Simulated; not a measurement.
# Ag2CaCu, r2SCAN: a self-consistent calculation at fixed positions

Program: an electronic-structure code (development build), plane waves with its own PAW datasets. The system is an isolated atom, molecule or cluster in a periodic box.

## Input

Lengths are in Å, energies in eV and positions fractional. Keys for the starting density, mixing and convergence are left out.

```yaml
crystal:
  lattice:
    - [13.524025, 0.0, 0.0]
    - [0.0, 10.178359, 0.0]
    - [0.0, 0.0, 14.128978]
  atoms:
    - { symbol: Ag, position: [0.452062365, 0.458333606, 0.489249578] }
    - { symbol: Ca, position: [0.655052101, 0.511689849, 0.565784799] }
    - { symbol: Ag, position: [0.344947899, 0.541666394, 0.33017843] }
    - { symbol: Cu, position: [0.466372662, 0.487914029, 0.66982157], spin: 1 }
kpoints:
  mp_grid: { grid: [1, 1, 1], shift: [0.0, 0.0, 0.0] }
magnetization:
  spin_polarized: true
scf:
  occupations: { method: fermi_dirac }
hamiltonian:
  pseudopotentials: { kind: paw }
  xc: r2scan
basis:
  ecutwfc: 500
```

## Result

- Free energy: -23653.7582 eV per cell, -5913.4396 eV per atom (its zero depends on the PAW datasets)
- Energy extrapolated to zero smearing: -23653.7524 eV per cell
- Valence electrons: 67
- k-points at the start of the run: 1
- Spin: collinear
- Total spin moment of the cell: about 1.0 μB

Electrons near each atom are the smooth valence density's integral over a sphere (radii in Å: Ag 1.40, Ca 1.40, Cu 1.40). The spheres may overlap, only waves up to 11 Å⁻¹ are summed, and the values aren't ionic charges. The spin moments are the program's own, from other spheres that don't overlap.

| Atom | Electrons | Spin moment, μB |
|---|---|---|
| Ag 1 | 17.96 | 0.01 |
| Ca 2 | 8.24 | 0.10 |
| Ag 3 | 17.88 | -0.01 |
| Cu 4 | 18.15 | 0.05 |

Long-wave Fourier components of the smooth valence density, as its integral over the cell times exp(-iG·r), in electrons:

| h k l | d, Å | Re | Im |
|---|---|---|---|
| 0 0 1 | 14.129 | -45.3 | 2.58 |
| 1 0 0 | 13.524 | -52.0 | -17.2 |
| 0 1 0 | 10.178 | -62.9 | -0.78 |
| 1 0 1 | 9.770 | 22.6 | 0.17 |
| 1 0 -1 | 9.770 | 48.9 | 15.5 |
| 0 1 1 | 8.259 | 47.2 | -0.66 |
| 0 1 -1 | 8.259 | 37.8 | 5.58 |
| 1 1 0 | 8.133 | 50.6 | 18.9 |
| 1 -1 0 | 8.133 | 47.4 | 13.2 |
| 0 0 2 | 7.064 | 4.14 | -4.20 |
| 1 1 1 | 7.048 | -24.4 | -6.49 |
| 1 1 -1 | 7.048 | -42.6 | -14.9 |
| 1 -1 1 | 7.048 | -18.7 | 7.55 |
| 1 -1 -1 | 7.048 | -48.8 | -15.3 |

This state isn't known to be the ground state.
